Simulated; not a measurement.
# YSi2Se2, PBE: a self-consistent calculation at fixed positions

Program: an electronic-structure code (development build), plane waves with its own PAW datasets. The cell is a known structure type with other elements put in, at an estimated volume. It was generated, and needn't be a real material.

## Input

Lengths are in Å, energies in eV and positions fractional. Keys for the starting density, mixing and convergence are left out.

```yaml
crystal:
  lattice:
    - [0.0, 4.466815, 0.0]
    - [4.466815, 0.0, 0.0]
    - [2.233407, 2.233407, -5.26787]
  atoms:
    - { symbol: "Y", position: [0.0, 0.0, 0.0] }
    - { symbol: Si, position: [0.375, 0.375, 0.25] }
    - { symbol: Si, position: [0.625, 0.625, 0.75] }
    - { symbol: Se, position: [0.75, 0.25, 0.5] }
    - { symbol: Se, position: [0.25, 0.75, 0.5] }
kpoints:
  mp_grid: { grid: [5, 5, 4], shift: [0.5, 0.5, 0.0] }
magnetization:
  spin_polarized: false
scf:
  occupations: { method: fermi_dirac }
  lower_state_search: "off"
hamiltonian:
  pseudopotentials: { kind: paw }
  xc: pbe
basis:
  ecutwfc: 420
```

## Result

- Free energy: -16058.1131 eV per cell, -3211.6226 eV per atom (its zero depends on the PAW datasets)
- Energy extrapolated to zero smearing: -16058.0664 eV per cell
- Valence electrons: 51
- k-points at the start of the run: 33
- Spin: not polarised

Electrons near each atom are the smooth valence density's integral over a sphere (radii in Å: Y 1.40, Si 1.40, Se 1.40). The spheres may overlap, only waves up to 11 Å⁻¹ are summed, and the values aren't ionic charges.

| Atom | Electrons |
|---|---|
| Y 1 | 8.65 |
| Si 2 | 3.24 |
| Si 3 | 3.24 |
| Se 4 | 15.12 |
| Se 5 | 15.12 |

Long-wave Fourier components of the smooth valence density, as its integral over the cell times exp(-iG·r), in electrons:

| h k l | d, Å | Re | Im |
|---|---|---|---|
| 0 0 1 | 5.268 | -19.6 | 0.00 |
| 0 1 1 | 4.112 | 4.07 | 0.00 |
| 1 0 1 | 4.112 | 4.07 | 0.00 |
| 0 1 0 | 4.112 | 4.07 | 0.00 |
| 1 0 0 | 4.112 | 4.07 | 0.00 |
| 1 1 1 | 3.159 | -14.6 | 0.00 |
| 1 -1 0 | 3.159 | -14.6 | 0.00 |
| 0 1 2 | 2.761 | 5.73 | 0.00 |
| 0 1 -1 | 2.761 | 5.72 | 0.00 |
| 1 0 2 | 2.761 | 5.73 | 0.00 |
| 1 0 -1 | 2.761 | 5.72 | 0.00 |
| 1 1 2 | 2.709 | 24.8 | 0.00 |
| 1 1 0 | 2.709 | 24.8 | 0.00 |
| 1 -1 1 | 2.709 | 24.8 | 0.00 |

This state isn't known to be the ground state.
